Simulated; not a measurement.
# Bi4Cu4S8, PBEsol: a self-consistent calculation at fixed positions

Program: an electronic-structure code (development build), plane waves with its own PAW datasets. The cell is strained, with displaced atoms. It was generated, and needn't be a real material.

## Input

Lengths are in Å, energies in eV and positions fractional. Keys for the starting density, mixing and convergence are left out.

```yaml
crystal:
  lattice:
    - [6.314234, -0.027201, -0.021262]
    - [-0.017276, 3.86235, -0.030724]
    - [-0.050377, -0.11462, 14.66599]
  atoms:
    - { symbol: Bi, position: [0.240215, 0.27158, 0.065741] }
    - { symbol: Bi, position: [0.303346, 0.754772, 0.561665] }
    - { symbol: Bi, position: [0.733132, 0.220298, 0.440333] }
    - { symbol: Bi, position: [0.786114, 0.769711, 0.93342] }
    - { symbol: Cu, position: [0.255528, 0.251982, 0.823638] }
    - { symbol: Cu, position: [0.248447, 0.748523, 0.323594] }
    - { symbol: Cu, position: [0.754299, 0.223992, 0.681737] }
    - { symbol: Cu, position: [0.742033, 0.742481, 0.169932] }
    - { symbol: S, position: [0.874824, 0.269583, 0.8345] }
    - { symbol: S, position: [0.62715, 0.719108, 0.325821] }
    - { symbol: S, position: [0.371791, 0.249193, 0.677263] }
    - { symbol: S, position: [0.151119, 0.734677, 0.18054] }
    - { symbol: S, position: [0.642608, 0.248652, 0.092673] }
    - { symbol: S, position: [0.879588, 0.770036, 0.597697] }
    - { symbol: S, position: [0.116066, 0.267902, 0.397818] }
    - { symbol: S, position: [0.379192, 0.768522, 0.910584] }
kpoints:
  mp_grid: { grid: [3, 5, 2], shift: [0.0, 0.0, 0.0] }
magnetization:
  spin_polarized: false
scf:
  occupations: { method: cold, width: 0.1213 }
  lower_state_search: "off"
hamiltonian:
  pseudopotentials: { kind: paw }
  xc: pbesol
basis:
  ecutwfc: 420
```

## Result

- Free energy: -82405.8363 eV per cell, -5150.3648 eV per atom (its zero depends on the PAW datasets)
- Energy extrapolated to zero smearing: -82405.8363 eV per cell
- Valence electrons: 184
- k-points at the start of the run: 16
- Spin: not polarised

Electrons near each atom are the smooth valence density's integral over a sphere (radii in Å: Bi 1.40, Cu 1.40, S 1.32). The spheres may overlap, only waves up to 11 Å⁻¹ are summed, and the values aren't ionic charges.

| Atom | Electrons |
|---|---|
| Bi 1 | 12.74 |
| Bi 2 | 12.68 |
| Bi 3 | 12.75 |
| Bi 4 | 12.82 |
| Cu 5 | 18.52 |
| Cu 6 | 18.69 |
| Cu 7 | 18.51 |
| Cu 8 | 18.50 |
| S 9 | 5.46 |
| S 10 | 5.31 |
| S 11 | 5.36 |
| S 12 | 5.39 |
| S 13 | 5.34 |
| S 14 | 5.25 |
| S 15 | 5.32 |
| S 16 | 5.29 |

Long-wave Fourier components of the smooth valence density, as the integral over the cell of the density times exp(-iG·r), in electrons:

| h k l | d, Å | Re | Im |
|---|---|---|---|
| 0 0 1 | 14.664 | 1.39 | 0.40 |
| 0 0 2 | 7.332 | -11.1 | 0.45 |
| 1 0 0 | 6.314 | -2.59 | 0.36 |
| 1 0 -1 | 5.814 | 3.51 | 0.11 |
| 1 0 1 | 5.785 | -0.12 | 0.76 |
| 0 0 3 | 4.888 | -1.34 | -2.33 |
| 1 0 -2 | 4.801 | -24.8 | -1.83 |
| 1 0 2 | 4.768 | 23.0 | 5.24 |
| 1 0 -3 | 3.878 | -5.57 | -1.26 |
| 0 1 0 | 3.862 | 2.52 | 0.26 |
| 1 0 3 | 3.852 | 0.22 | -1.56 |
| 0 1 -1 | 3.749 | -49.5 | -5.15 |
| 0 1 1 | 3.720 | 43.0 | 4.21 |
| 0 0 4 | 3.666 | -32.9 | -0.04 |

This state isn't known to be the ground state.
